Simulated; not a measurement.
# HgC4F6, PBE: a self-consistent calculation at fixed positions

Program: an electronic-structure code (development build), plane waves with its own PAW datasets. The cell is disordered. It was generated, and needn't be a real material.

## Input

Lengths are in Å, energies in eV and positions fractional. Keys for the starting density, mixing and convergence are left out.

```yaml
crystal:
  lattice:
    - [5.929165, -0.562773, 0.3208]
    - [-1.003362, 5.788403, -1.114032]
    - [0.279336, -0.008893, 4.86208]
  atoms:
    - { symbol: Hg, position: [0.607843, 0.045643, 0.81106] }
    - { symbol: C, position: [0.464376, 0.462058, 0.152736] }
    - { symbol: C, position: [0.894975, 0.682283, 0.747445] }
    - { symbol: F, position: [0.758954, 0.264796, 0.348405] }
    - { symbol: F, position: [0.991407, 0.579178, 0.236363] }
    - { symbol: C, position: [0.772143, 0.848318, 0.241738] }
    - { symbol: C, position: [0.096052, 0.366463, 0.801571] }
    - { symbol: F, position: [0.488407, 0.510872, 0.642801] }
    - { symbol: F, position: [0.175535, 0.998633, 0.586266] }
    - { symbol: F, position: [0.10236, 0.174778, 0.2598] }
    - { symbol: F, position: [0.33797, 0.808988, 0.222247] }
kpoints:
  mp_grid: { grid: [3, 3, 4], shift: [0.0, 0.5, 0.5] }
magnetization:
  spin_polarized: false
scf:
  occupations: { method: fermi_dirac }
  lower_state_search: "off"
hamiltonian:
  pseudopotentials: { kind: paw }
  xc: pbe
basis:
  ecutwfc: 420
```

## Result

- Free energy: -19630.1058 eV per cell, -1784.5551 eV per atom (its zero depends on the PAW datasets)
- Energy extrapolated to zero smearing: -19629.9673 eV per cell
- Valence electrons: 78
- k-points at the start of the run: 18
- Spin: not polarised

Electrons near each atom are the smooth valence density's integral over a sphere (radii in Å: Hg 1.40, C 1.06, F 0.96). The spheres may overlap, only waves up to 11 Å⁻¹ are summed, and the values aren't ionic charges.

| Atom | Electrons |
|---|---|
| Hg 1 | 18.18 |
| C 2 | 2.70 |
| C 3 | 2.73 |
| F 4 | 6.48 |
| F 5 | 6.45 |
| C 6 | 2.77 |
| C 7 | 2.69 |
| F 8 | 6.48 |
| F 9 | 6.45 |
| F 10 | 6.44 |
| F 11 | 6.45 |

Long-wave Fourier components of the smooth valence density, as its integral over the cell times exp(-iG·r), in electrons:

| h k l | d, Å | Re | Im |
|---|---|---|---|
| 1 0 0 | 5.735 | -5.72 | 4.43 |
| 0 1 0 | 5.671 | 10.8 | -5.08 |
| 0 0 1 | 4.765 | -3.11 | -0.58 |
| 1 -1 0 | 4.665 | -12.2 | 3.05 |
| 0 1 -1 | 4.011 | -0.61 | -8.03 |
| 1 0 1 | 3.781 | -11.0 | -12.6 |
| 1 -1 1 | 3.713 | -9.15 | 6.86 |
| 1 1 0 | 3.603 | -0.50 | 0.82 |
| 1 0 -1 | 3.559 | 2.82 | 19.1 |
| 0 1 1 | 3.369 | 4.36 | 11.8 |
| 1 -1 -1 | 3.051 | -5.79 | 5.15 |
| 1 1 -1 | 2.980 | 2.67 | 14.8 |
| 2 0 0 | 2.868 | 4.65 | -13.0 |
| 2 -1 0 | 2.868 | 1.52 | -19.3 |

This state isn't known to be the ground state.
